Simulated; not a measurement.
# H2Ta, PBE: a self-consistent calculation at fixed positions

Program: an electronic-structure code (development build), plane waves with its own PAW datasets. The cell is a known structure type with other elements put in, then strained and with its atoms displaced. It was generated, and needn't be a real material.

## Input

Lengths are in Å, energies in eV and positions fractional. Keys for the starting density, mixing and convergence are left out.

```yaml
crystal:
  lattice:
    - [0.024959, 2.305583, 2.242455]
    - [2.350669, -0.020309, 2.287723]
    - [2.3135, 2.313683, 0.01686]
  atoms:
    - { symbol: H, position: [0.291001, 0.228155, 0.180522] }
    - { symbol: H, position: [0.681863, 0.713148, 0.748147] }
    - { symbol: Ta, position: [0.06422, 0.97443, 0.960143] }
kpoints:
  mp_grid: { grid: [7, 7, 7], shift: [0.0, 0.5, 0.0] }
magnetization:
  spin_polarized: false
scf:
  occupations: { method: fermi_dirac }
  lower_state_search: "off"
hamiltonian:
  pseudopotentials: { kind: paw }
  xc: pbe
basis:
  ecutwfc: 420
```

## Result

- Free energy: -9963.7253 eV per cell, -3321.2418 eV per atom (its zero depends on the PAW datasets)
- Energy extrapolated to zero smearing: -9963.7072 eV per cell
- Valence electrons: 15
- k-points at the start of the run: 172
- Spin: not polarised

Electrons near each atom are the smooth valence density's integral over a sphere (radii in Å: H 0.66, Ta 1.40). The spheres may overlap, only waves up to 11 Å⁻¹ are summed, and the values aren't ionic charges.

| Atom | Electrons |
|---|---|
| H 1 | 0.75 |
| H 2 | 0.81 |
| Ta 3 | 11.41 |

Long-wave Fourier components of the smooth valence density, as its integral over the cell times exp(-iG·r), in electrons:

| h k l | d, Å | Re | Im |
|---|---|---|---|
| 0 1 0 | 2.693 | 5.57 | 0.92 |
| 1 1 1 | 2.662 | 5.80 | 0.11 |
| 0 0 1 | 2.636 | 5.60 | 1.44 |
| 1 0 0 | 2.623 | 4.58 | -2.20 |
| 1 0 1 | 2.320 | 3.51 | -1.05 |
| 0 1 1 | 2.319 | 3.21 | 1.41 |
| 1 1 0 | 2.256 | 3.32 | -1.33 |
| 1 -1 0 | 1.644 | 2.45 | -1.16 |
| 1 2 1 | 1.639 | 2.62 | 0.79 |
| 1 1 2 | 1.636 | 2.55 | 0.99 |
| 0 1 -1 | 1.627 | 2.74 | -0.21 |
| 2 1 1 | 1.607 | 2.31 | -0.42 |
| 1 0 -1 | 1.595 | 2.09 | -1.22 |
| 0 2 1 | 1.409 | 0.97 | 0.59 |

This state isn't known to be the ground state.
